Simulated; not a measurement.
# Se6Yb4, a composed functional: a self-consistent calculation at fixed positions

Program: an electronic-structure code (development build), plane waves with its own PAW datasets. The cell is a known structure type with other elements put in, at an estimated volume. It was generated, and needn't be a real material.

## Input

Lengths are in Å, energies in eV and positions fractional. Keys for the starting density, mixing and convergence are left out.

```yaml
crystal:
  lattice:
    - [3.310758, -6.256896, 0.0]
    - [0.0, 4.004366, -5.837367]
    - [4.256976, 6.256896, 0.0]
  atoms:
    - { symbol: Se, position: [0.55, 0.75, 0.75] }
    - { symbol: Se, position: [0.25, 0.05, 0.75] }
    - { symbol: Se, position: [0.95, 0.45, 0.75] }
    - { symbol: Se, position: [0.45, 0.25, 0.25] }
    - { symbol: Se, position: [0.75, 0.95, 0.25] }
    - { symbol: Se, position: [0.05, 0.55, 0.25] }
    - { symbol: Yb, position: [0.35, 0.65, 0.05] }
    - { symbol: Yb, position: [0.15, 0.85, 0.45] }
    - { symbol: Yb, position: [0.65, 0.35, 0.95] }
    - { symbol: Yb, position: [0.85, 0.15, 0.55] }
kpoints:
  mp_grid: { grid: [3, 3, 3], shift: [0.0, 0.0, 0.5] }
magnetization:
  spin_polarized: false
scf:
  occupations: { method: fermi_dirac }
  lower_state_search: standard
hamiltonian:
  pseudopotentials: { kind: paw }
  xc: { exchange: r2scan, correlation: pbesol }
basis:
  ecutwfc: 500
```

## Result

- Free energy: -88192.4980 eV per cell, -8819.2498 eV per atom (its zero depends on the PAW datasets)
- Energy extrapolated to zero smearing: -88192.1463 eV per cell
- Valence electrons: 192
- k-points at the start of the run: 6
- Spin: not polarised

Electrons near each atom are the smooth valence density's integral over a sphere (radii in Å: Se 1.40, Yb 1.40). The spheres may overlap, only waves up to 11 Å⁻¹ are summed, and the values aren't ionic charges.

| Atom | Electrons |
|---|---|
| Se 1 | 15.16 |
| Se 2 | 15.16 |
| Se 3 | 15.16 |
| Se 4 | 15.16 |
| Se 5 | 15.16 |
| Se 6 | 15.16 |
| Yb 7 | 21.93 |
| Yb 8 | 21.93 |
| Yb 9 | 21.93 |
| Yb 10 | 21.93 |

Long-wave Fourier components of the smooth valence density, as the integral over the cell of the density times exp(-iG·r), in electrons:

| h k l | d, Å | Re | Im |
|---|---|---|---|
| 0 1 1 | 5.160 | -35.9 | 0.00 |
| 1 0 -1 | 5.160 | -35.9 | 0.00 |
| 1 -1 0 | 5.160 | -35.9 | 0.00 |
| 1 -1 -2 | 3.768 | -49.7 | 0.00 |
| 0 1 -1 | 3.768 | -49.7 | 0.00 |
| 1 0 1 | 3.768 | -49.7 | 0.00 |
| 1 1 0 | 3.539 | 36.9 | 0.00 |
| 2 -1 -1 | 3.539 | 36.9 | 0.00 |
| 1 -2 -1 | 3.539 | 36.9 | 0.00 |
| 0 0 2 | 3.185 | -13.3 | 0.00 |
| 1 1 1 | 3.094 | 55.6 | 0.00 |
| 1 1 -1 | 3.094 | -55.6 | 0.00 |
| 2 -1 -2 | 3.094 | 55.6 | 0.00 |
| 1 -2 -2 | 3.094 | -55.6 | 0.00 |

This state isn't known to be the ground state.
